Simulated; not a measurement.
# Sb3Ti2Ag, a composed functional: a self-consistent calculation at fixed positions

Program: an electronic-structure code (development build), plane waves with its own PAW datasets. The cell is a known structure type with other elements put in, then strained and with its atoms displaced. It was generated, and needn't be a real material.

## Input

Lengths are in Å, energies in eV and positions fractional. Keys for the starting density, mixing and convergence are left out.

```yaml
crystal:
  lattice:
    - [4.004234, 0.018012, -0.00511]
    - [0.018012, 3.971131, -0.02329]
    - [-0.011258, -0.05131, 8.843954]
  atoms:
    - { symbol: Sb, position: [0.02317, 0.502402, 0.378953] }
    - { symbol: Sb, position: [0.490098, 0.998649, 0.610239] }
    - { symbol: Ti, position: [0.001606, 0.498127, 0.743778] }
    - { symbol: Ti, position: [0.517712, 0.022633, 0.265254] }
    - { symbol: Sb, position: [0.472951, 0.474294, 0.005023] }
    - { symbol: Ag, position: [0.012707, 0.010376, 0.003493] }
kpoints:
  mp_grid: { grid: [3, 3, 1], shift: [0, 0, 0] }
magnetization:
  spin_polarized: false
scf:
  occupations: { method: gaussian, width: 0.0975 }
hamiltonian:
  pseudopotentials: { kind: paw }
  xc:
    exchange: pbe
    correlation: pbe
    exx: [{ coeff: 0.311, omega: 0.851 }, { coeff: 0.065 }]
basis:
  ecutwfc: 420
```

## Result

The hybrid ran on the mesh above. Its free energy and density were then corrected to a 5×5×2 mesh, by adding the change that a PBE run showed between the two meshes.

- Free energy: -32061.5323 eV per cell, -5343.5887 eV per atom (its zero depends on the PAW datasets)
- Valence electrons: 88
- k-points at the start of the run: 5
- Spin: not polarised

Electrons near each atom are the smooth valence density's integral over a sphere (radii in Å: Sb 1.40, Ti 1.40, Ag 1.40). The spheres may overlap, only waves up to 11 Å⁻¹ are summed, and the values aren't ionic charges.

| Atom | Electrons |
|---|---|
| Sb 1 | 13.06 |
| Sb 2 | 13.03 |
| Ti 3 | 10.49 |
| Ti 4 | 10.56 |
| Sb 5 | 13.20 |
| Ag 6 | 18.20 |

Long-wave Fourier components of the smooth valence density, as its integral over the cell times exp(-iG·r), in electrons:

| h k l | d, Å | Re | Im |
|---|---|---|---|
| 0 0 1 | 8.844 | 9.60 | -1.50 |
| 0 0 2 | 4.422 | 11.4 | -0.18 |
| 1 0 0 | 4.004 | 4.05 | -4.42 |
| 0 1 0 | 3.971 | 4.05 | -3.82 |
| 1 0 -1 | 3.651 | 4.79 | -4.26 |
| 1 0 1 | 3.644 | 5.39 | 1.46 |
| 0 1 -1 | 3.638 | 4.27 | 0.08 |
| 0 1 1 | 3.607 | 2.08 | -5.34 |
| 1 0 -2 | 2.972 | 2.09 | -18.7 |
| 0 1 -2 | 2.972 | 5.21 | 14.4 |
| 1 0 2 | 2.964 | 2.99 | 12.0 |
| 0 0 3 | 2.948 | 34.0 | -0.89 |
| 0 1 2 | 2.937 | 5.20 | -16.5 |
| 1 1 0 | 2.832 | -10.2 | 3.44 |

This state isn't known to be the ground state.
